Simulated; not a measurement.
# K3Ag3In2, a composed functional: a self-consistent calculation at fixed positions

Program: an electronic-structure code (development build), plane waves with its own PAW datasets. The cell is a known structure type with other elements put in, then strained and with its atoms displaced. It was generated, and needn't be a real material.

## Input

Lengths are in Å, energies in eV and positions fractional. Keys for the starting density, mixing and convergence are left out.

```yaml
crystal:
  lattice:
    - [3.098212, 5.472926, 0.08958]
    - [-2.988939, 5.409837, 0.0899]
    - [-3.025743, 1.905359, 7.307504]
  atoms:
    - { symbol: K, position: [0.488897, 0.007036, 0.489626] }
    - { symbol: Ag, position: [0.468026, 0.517235, 3.8e-05] }
    - { symbol: Ag, position: [0.957125, 0.549724, 0.967513] }
    - { symbol: Ag, position: [0.53369, 0.991843, 0.989093] }
    - { symbol: K, position: [0.102902, 0.833033, 0.271101] }
    - { symbol: K, position: [0.900855, 0.152115, 0.758762] }
    - { symbol: In, position: [0.806662, 0.462668, 0.23905] }
    - { symbol: In, position: [0.244999, 0.521559, 0.737628] }
kpoints:
  mp_grid: { grid: [2, 2, 2], shift: [0, 0, 0] }
magnetization:
  spin_polarized: false
scf:
  occupations: { method: fermi_dirac, width: 0.0111 }
hamiltonian:
  pseudopotentials: { kind: paw }
  xc: { preset: r2scan0, exx: 0.086 }
basis:
  ecutwfc: 500
```

## Result

The hybrid ran on the mesh above. Its free energy and density were then corrected to a 4×4×3 mesh, by adding the change that an r2SCAN run showed between the two meshes.

- Free energy: -38660.8601 eV per cell, -4832.6075 eV per atom (its zero depends on the PAW datasets)
- Valence electrons: 110
- k-points at the start of the run: 8
- Spin: not polarised

Electrons near each atom are the smooth valence density's integral over a sphere (radii in Å: K 1.40, Ag 1.40, In 1.40). The spheres may overlap, only waves up to 11 Å⁻¹ are summed, and the values aren't ionic charges.

| Atom | Electrons |
|---|---|
| K 1 | 7.81 |
| Ag 2 | 18.11 |
| Ag 3 | 18.31 |
| Ag 4 | 18.16 |
| K 5 | 7.86 |
| K 6 | 7.86 |
| In 7 | 11.68 |
| In 8 | 11.62 |

Long-wave Fourier components of the smooth valence density, as its integral over the cell times exp(-iG·r), in electrons:

| h k l | d, Å | Re | Im |
|---|---|---|---|
| 0 0 1 | 7.274 | 43.9 | 4.35 |
| 1 1 0 | 5.236 | -10.3 | 5.20 |
| 1 0 0 | 5.223 | -7.92 | 3.28 |
| 0 1 1 | 5.138 | -15.6 | 4.37 |
| 1 1 1 | 4.934 | -25.5 | 1.58 |
| 1 0 -1 | 4.779 | -20.3 | 7.65 |
| 0 1 0 | 4.712 | -21.1 | 6.44 |
| 1 0 1 | 3.854 | 0.33 | 5.87 |
| 0 1 2 | 3.821 | 1.62 | 7.94 |
| 1 1 -1 | 3.789 | 5.13 | 4.03 |
| 0 0 2 | 3.637 | 18.4 | 7.93 |
| 1 1 2 | 3.461 | -28.8 | -2.53 |
| 1 0 -2 | 3.358 | -30.2 | -0.35 |
| 0 1 -1 | 3.333 | -23.3 | 7.15 |

This state isn't known to be the ground state.
